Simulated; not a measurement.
# Se4Cs2Pd3, PBEsol: a self-consistent calculation at fixed positions

Program: an electronic-structure code (development build), plane waves with its own PAW datasets. The cell is a known structure type with other elements put in, at an estimated volume. It was generated, and needn't be a real material.

## Input

Lengths are in Å, energies in eV and positions fractional. Keys for the starting density, mixing and convergence are left out.

```yaml
crystal:
  lattice:
    - [3.267997, 0.0, 5.53029]
    - [3.2693, -7.304475, 0.0]
    - [3.270602, 0.0, -5.53029]
  atoms:
    - { symbol: Se, position: [0.557, 0.214, 0.22] }
    - { symbol: Se, position: [0.229, 0.214, 0.566] }
    - { symbol: Se, position: [0.443, 0.786, 0.78] }
    - { symbol: Se, position: [0.771, 0.786, 0.434] }
    - { symbol: Cs, position: [0.163, 0.674, 0.163] }
    - { symbol: Cs, position: [0.837, 0.326, 0.837] }
    - { symbol: Pd, position: [0.5, 0.0, 0.5] }
    - { symbol: Pd, position: [0.0, 0.0, 0.5] }
    - { symbol: Pd, position: [0.5, 0.0, 0.0] }
kpoints:
  mp_grid: { grid: [4, 3, 4], shift: [0.0, 0.5, 0.0] }
magnetization:
  spin_polarized: false
scf:
  occupations: { method: fermi_dirac }
  lower_state_search: "off"
hamiltonian:
  pseudopotentials: { kind: paw }
  xc: pbesol
basis:
  ecutwfc: 420
```

## Result

- Free energy: -53594.9922 eV per cell, -5954.9991 eV per atom (its zero depends on the PAW datasets)
- Energy extrapolated to zero smearing: -53594.9910 eV per cell
- Valence electrons: 136
- k-points at the start of the run: 26
- Spin: not polarised

Electrons near each atom are the smooth valence density's integral over a sphere (radii in Å: Se 1.40, Cs 1.40, Pd 1.40). The spheres may overlap, only waves up to 11 Å⁻¹ are summed, and the values aren't ionic charges.

| Atom | Electrons |
|---|---|
| Se 1 | 15.18 |
| Se 2 | 15.18 |
| Se 3 | 15.18 |
| Se 4 | 15.18 |
| Cs 5 | 6.69 |
| Cs 6 | 6.69 |
| Pd 7 | 17.49 |
| Pd 8 | 17.44 |
| Pd 9 | 17.53 |

Long-wave Fourier components of the smooth valence density, as its integral over the cell times exp(-iG·r), in electrons:

| h k l | d, Å | Re | Im |
|---|---|---|---|
| 0 1 0 | 7.304 | 56.6 | 0.00 |
| 1 0 -1 | 5.530 | -32.6 | 0.00 |
| 0 0 1 | 5.253 | -29.5 | 0.00 |
| 0 1 1 | 5.253 | -29.5 | 0.00 |
| 1 0 0 | 5.252 | -31.6 | 0.00 |
| 1 1 0 | 5.252 | -31.6 | 0.00 |
| 1 1 -1 | 4.409 | -25.3 | 0.00 |
| 1 -1 -1 | 4.409 | -25.3 | 0.00 |
| 0 1 -1 | 3.683 | -11.8 | 0.00 |
| 0 2 1 | 3.683 | -11.8 | 0.00 |
| 1 -1 0 | 3.683 | -10.8 | 0.00 |
| 1 2 0 | 3.683 | -10.8 | 0.00 |
| 0 2 0 | 3.652 | -8.78 | 0.00 |
| 1 1 1 | 3.269 | 40.3 | 0.00 |

This state isn't known to be the ground state.
